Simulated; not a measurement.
# CrRb2F6, PBE +U: a self-consistent calculation at fixed positions

Program: an electronic-structure code (development build), plane waves with its own PAW datasets. The cell is strained, with displaced atoms. It was generated, and needn't be a real material.

## Input

Lengths are in Å, energies in eV and positions fractional. Keys for the starting density, mixing and convergence are left out.

```yaml
crystal:
  lattice:
    - [0.069661, 4.172091, 4.157367]
    - [4.032622, 0.021635, 4.205393]
    - [4.028885, 4.21638, 0.025372]
  atoms:
    - { symbol: Cr, position: [0.007188, 0.996855, 0.99] }
    - { symbol: Rb, position: [0.253495, 0.234987, 0.257109] }
    - { symbol: Rb, position: [0.758763, 0.742319, 0.739418] }
    - { symbol: F, position: [0.781188, 0.208035, 0.197211] }
    - { symbol: F, position: [0.20705, 0.804524, 0.191761] }
    - { symbol: F, position: [0.208255, 0.804441, 0.792759] }
    - { symbol: F, position: [0.800723, 0.199002, 0.79034] }
    - { symbol: F, position: [0.197493, 0.213915, 0.787848] }
    - { symbol: F, position: [0.794116, 0.809211, 0.209462] }
kpoints:
  mp_grid: { grid: [4, 4, 4], shift: [0.5, 0.0, 0.0] }
magnetization:
  spin_polarized: true
scf:
  occupations: { method: fermi_dirac }
hamiltonian:
  pseudopotentials: { kind: paw }
  xc: pbe
  hubbard:
    projectors: all-electron-ortho-atomic
    sites: [{ species: Cr, l: d, u: 1.95, j: 0.51 }]
basis:
  ecutwfc: 420
```

## Result

- Free energy: -14766.0318 eV per cell, -1640.6702 eV per atom (its zero depends on the PAW datasets)
- Energy extrapolated to zero smearing: -14766.0236 eV per cell
- Valence electrons: 74
- k-points at the start of the run: 32
- Spin: collinear
- Total spin moment of the cell: about 2.0 μB

Electrons near each atom are the smooth valence density's integral over a sphere (radii in Å: Cr 1.40, Rb 1.40, F 0.96). The spheres may overlap, only waves up to 11 Å⁻¹ are summed, and the values aren't ionic charges. The spin moments are the program's own, from other spheres that don't overlap.

| Atom | Electrons | Spin moment, μB |
|---|---|---|
| Cr 1 | 18.98 | 1.30 |
| Rb 2 | 7.48 | 0.00 |
| Rb 3 | 7.47 | 0.00 |
| F 4 | 6.84 | 0.01 |
| F 5 | 6.84 | 0.04 |
| F 6 | 6.95 | 0.03 |
| F 7 | 6.83 | 0.03 |
| F 8 | 6.82 | 0.03 |
| F 9 | 6.85 | 0.03 |

Eigenvalues of the Hubbard occupation matrices (spin up; spin down):

- Cr 1 3d: 0.30 0.33 0.35 0.95 0.97; 0.18 0.20 0.25 0.31 0.33

Long-wave Fourier components of the smooth valence density, as the integral over the cell of the density times exp(-iG·r), in electrons:

| h k l | d, Å | Re | Im |
|---|---|---|---|
| 1 1 1 | 4.796 | 24.2 | 0.39 |
| 0 1 0 | 4.761 | 23.4 | -0.31 |
| 0 0 1 | 4.755 | 21.5 | 1.03 |
| 1 0 0 | 4.686 | 21.9 | -0.35 |
| 1 0 1 | 4.183 | 13.8 | 1.43 |
| 1 1 0 | 4.168 | 13.9 | -0.70 |
| 0 1 1 | 3.995 | 14.0 | -0.20 |
| 0 1 -1 | 2.961 | 10.1 | 0.67 |
| 2 1 1 | 2.944 | 10.1 | 0.74 |
| 1 1 2 | 2.913 | 10.3 | -0.17 |
| 1 2 1 | 2.910 | 10.8 | 2.60 |
| 1 -1 0 | 2.866 | 9.50 | -0.92 |
| 1 0 -1 | 2.858 | 8.98 | -2.39 |
| 2 1 2 | 2.523 | 8.34 | 0.40 |

This state isn't known to be the ground state.
